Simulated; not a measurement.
# Bi2Se2Te, RPBE: a self-consistent calculation at fixed positions

Program: an electronic-structure code (development build), plane waves with its own PAW datasets. The cell matches entry 9004849 of the Crystallography Open Database, at 1.036 times its volume per atom.

## Input

Lengths are in Å, energies in eV and positions fractional. Keys for the starting density, mixing and convergence are left out.

```yaml
crystal:
  lattice:
    - [4.233207, 0.0, 0.0]
    - [-2.116603, 3.66607, 0.0]
    - [-2.116603, 1.222023, 9.828903]
  atoms:
    - { symbol: Bi, position: [0.39806, 0.60194, 0.19418] }
    - { symbol: Bi, position: [0.60194, 0.39806, 0.80582] }
    - { symbol: Se, position: [0.2116, 0.7884, 0.6348] }
    - { symbol: Se, position: [0.7884, 0.2116, 0.3652] }
    - { symbol: Te, position: [0.0, 0.0, 0.0] }
kpoints:
  mp_grid: { grid: [5, 5, 2], shift: [0.0, 0.0, 0.0] }
magnetization:
  spin_polarized: false
scf:
  occupations: { method: fermi_dirac }
  lower_state_search: "off"
hamiltonian:
  pseudopotentials: { kind: paw }
  xc: rpbe
basis:
  ecutwfc: 420
```

## Result

- Free energy: -42764.3960 eV per cell, -8552.8792 eV per atom (its zero depends on the PAW datasets)
- Energy extrapolated to zero smearing: -42764.3944 eV per cell
- Valence electrons: 78
- k-points at the start of the run: 18
- Spin: not polarised

Electrons near each atom are the smooth valence density's integral over a sphere (radii in Å: Bi 1.40, Se 1.40, Te 1.40). The spheres may overlap, only waves up to 11 Å⁻¹ are summed, and the values aren't ionic charges.

| Atom | Electrons |
|---|---|
| Bi 1 | 12.66 |
| Bi 2 | 12.66 |
| Se 3 | 14.83 |
| Se 4 | 14.83 |
| Te 5 | 14.21 |

Long-wave Fourier components of the smooth valence density, as its integral over the cell times exp(-iG·r), in electrons:

| h k l | d, Å | Re | Im |
|---|---|---|---|
| 0 0 1 | 9.829 | 4.25 | 0.00 |
| 0 0 2 | 4.915 | -7.89 | 0.00 |
| 0 1 0 | 3.638 | 1.68 | 0.00 |
| 1 0 0 | 3.638 | 1.68 | 0.00 |
| 1 -1 -1 | 3.638 | 1.68 | 0.00 |
| 0 1 1 | 3.558 | -5.31 | 0.00 |
| 1 -1 0 | 3.558 | -5.31 | 0.00 |
| 1 0 -1 | 3.558 | -5.31 | 0.00 |
| 0 1 -1 | 3.283 | 8.90 | 0.00 |
| 1 0 1 | 3.283 | 8.90 | 0.00 |
| 1 -1 -2 | 3.283 | 8.90 | 0.00 |
| 0 0 3 | 3.276 | 14.2 | 0.00 |
| 0 1 2 | 3.114 | 46.7 | 0.00 |
| 1 0 -2 | 3.114 | 46.7 | 0.00 |

This state isn't known to be the ground state.
